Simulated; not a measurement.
# Ba3Ge2Ga2N2, PBE: a self-consistent calculation at fixed positions

Program: an electronic-structure code (development build), plane waves with its own PAW datasets. The cell is a crystal's, with a point defect. It was generated, and needn't be a real material.

## Input

Lengths are in Å, energies in eV and positions fractional. Keys for the starting density, mixing and convergence are left out.

```yaml
crystal:
  lattice:
    - [7.504943, -0.038967, 0.12516]
    - [-0.022631, 4.115187, -0.068133]
    - [-2.966537, -0.12644, 9.240881]
  atoms:
    - { symbol: Ba, position: [0.205097, 0.743444, 0.957282] }
    - { symbol: Ba, position: [0.791355, 0.228024, 0.62396] }
    - { symbol: Ba, position: [0.193564, 0.767754, 0.376343] }
    - { symbol: Ge, position: [0.336356, 0.252066, 0.687988] }
    - { symbol: Ge, position: [0.642045, 0.742226, 0.289993] }
    - { symbol: Ga, position: [0.467249, 0.254871, 0.256279] }
    - { symbol: Ga, position: [0.551582, 0.743231, 0.743231] }
    - { symbol: "N", position: [0.183427, 0.24063, 0.172815] }
    - { symbol: "N", position: [0.813786, 0.742115, 0.831828] }
kpoints:
  mp_grid: { grid: [3, 5, 2], shift: [0.5, 0.0, 0.0] }
magnetization:
  spin_polarized: false
scf:
  occupations: { method: fermi_dirac }
  lower_state_search: "off"
hamiltonian:
  pseudopotentials: { kind: paw }
  xc: pbe
basis:
  ecutwfc: 420
```

## Result

- Free energy: -34773.8346 eV per cell, -3863.7594 eV per atom (its zero depends on the PAW datasets)
- Energy extrapolated to zero smearing: -34773.7264 eV per cell
- Valence electrons: 94
- k-points at the start of the run: 16
- Spin: not polarised

Electrons near each atom are the smooth valence density's integral over a sphere (radii in Å: Ba 1.40, Ge 1.40, Ga 1.40, N 1.02). The spheres may overlap, only waves up to 11 Å⁻¹ are summed, and the values aren't ionic charges.

| Atom | Electrons |
|---|---|
| Ba 1 | 7.35 |
| Ba 2 | 7.40 |
| Ba 3 | 7.36 |
| Ge 4 | 12.82 |
| Ge 5 | 12.86 |
| Ga 6 | 12.23 |
| Ga 7 | 12.26 |
| N 8 | 4.56 |
| N 9 | 4.59 |

Long-wave Fourier components of the smooth valence density, as its integral over the cell times exp(-iG·r), in electrons:

| h k l | d, Å | Re | Im |
|---|---|---|---|
| 0 0 1 | 9.286 | -8.66 | 1.63 |
| 1 0 0 | 7.183 | -27.2 | -6.91 |
| 1 0 -1 | 6.699 | 8.56 | -7.41 |
| 1 0 1 | 5.020 | 4.53 | -2.42 |
| 0 0 2 | 4.643 | -39.8 | 0.47 |
| 1 0 -2 | 4.546 | 34.7 | -8.74 |
| 0 1 0 | 4.114 | -0.31 | 5.22 |
| 0 1 -1 | 3.806 | 0.31 | 6.25 |
| 2 0 -1 | 3.734 | 18.2 | 2.40 |
| 0 1 1 | 3.718 | -2.06 | 5.92 |
| 1 -1 0 | 3.600 | 18.3 | -1.23 |
| 2 0 0 | 3.591 | -7.19 | -6.08 |
| 1 1 0 | 3.540 | -15.4 | 0.33 |
| 1 1 -1 | 3.513 | -4.96 | 1.07 |

This state isn't known to be the ground state.
